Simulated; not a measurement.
# Er2Ir4, PBEsol +U with spin-orbit coupling: a self-consistent calculation at fixed positions

Program: an electronic-structure code (development build), plane waves with its own PAW datasets. The cell is a known structure type with other elements put in, then strained and with its atoms displaced. It was generated, and needn't be a real material.

## Input

Lengths are in Å, energies in eV and positions fractional. Keys for the starting density, mixing and convergence are left out.

```yaml
crystal:
  lattice:
    - [-0.031565, 3.892043, 3.924636]
    - [3.888261, 0.001627, 3.891444]
    - [3.835298, 3.805889, 0.05459]
  atoms:
    - { symbol: Er, position: [0.945722, 0.029375, 0.016698] }
    - { symbol: Er, position: [0.253721, 0.238052, 0.269267] }
    - { symbol: Ir, position: [0.658342, 0.549377, 0.681704] }
    - { symbol: Ir, position: [0.131199, 0.557518, 0.690486] }
    - { symbol: Ir, position: [0.630931, 0.6135, 0.135223] }
    - { symbol: Ir, position: [0.633766, 0.199116, 0.58768] }
kpoints:
  mp_grid: { grid: [4, 4, 4], shift: [0.5, 0.0, 0.5] }
magnetization:
  noncollinear: true
  spin_orbit: true
scf:
  occupations: { method: fermi_dirac, width: 0.0399 }
hamiltonian:
  pseudopotentials: { kind: paw_fr }
  xc: pbesol
  hubbard:
    projectors: all-electron-ortho-atomic
    sites: [{ species: Ir, l: d, u: 2.74, j: 0.49 }]
basis:
  ecutwfc: 420
```

## Result

- Free energy: -71288.1099 eV per cell, -11881.3517 eV per atom (its zero depends on the PAW datasets)
- Energy extrapolated to zero smearing: -71287.9689 eV per cell
- Valence electrons: 112
- k-points at the start of the run: 32
- Spin: spinor wavefunctions, with every site's spin moment under 0.01 μB

Electrons near each atom are the smooth valence density's integral over a sphere (radii in Å: Er 1.40, Ir 1.40). The spheres may overlap, only waves up to 11 Å⁻¹ are summed, and the values aren't ionic charges.

| Atom | Electrons |
|---|---|
| Er 1 | 20.09 |
| Er 2 | 20.01 |
| Ir 3 | 16.28 |
| Ir 4 | 16.08 |
| Ir 5 | 16.16 |
| Ir 6 | 16.40 |

Eigenvalues of the Hubbard occupation matrices (spin and orbital together):

- Ir 3 5d: 0.69 0.69 0.72 0.72 0.80 0.80 0.85 0.85 0.91 0.91
- Ir 4 5d: 0.69 0.69 0.72 0.72 0.80 0.80 0.86 0.86 0.91 0.91
- Ir 5 5d: 0.69 0.69 0.71 0.71 0.79 0.79 0.86 0.86 0.91 0.91
- Ir 6 5d: 0.72 0.72 0.73 0.73 0.76 0.76 0.85 0.85 0.88 0.88

Long-wave Fourier components of the smooth valence density, as its integral over the cell times exp(-iG·r), in electrons:

| h k l | d, Å | Re | Im |
|---|---|---|---|
| 1 0 0 | 4.525 | 0.30 | 9.19 |
| 1 1 1 | 4.476 | -1.71 | 2.57 |
| 0 1 0 | 4.474 | -12.1 | -16.2 |
| 0 0 1 | 4.392 | 2.71 | 1.82 |
| 1 1 0 | 3.880 | 4.93 | -0.35 |
| 0 1 1 | 3.877 | 3.63 | -4.30 |
| 1 0 1 | 3.847 | 1.86 | 7.16 |
| 2 1 1 | 2.763 | 26.0 | 3.66 |
| 1 -1 0 | 2.761 | 24.9 | -0.78 |
| 1 2 1 | 2.751 | 29.5 | 4.94 |
| 1 0 -1 | 2.734 | 25.8 | 2.40 |
| 1 1 2 | 2.701 | 26.6 | -2.75 |
| 0 1 -1 | 2.701 | 22.9 | 19.2 |
| 2 1 0 | 2.353 | 16.4 | 33.8 |

A later search on this cell and these settings reached a lower state, so the state above isn't the ground state. An open f shell has many self-consistent states, and a run often ends in a higher one.
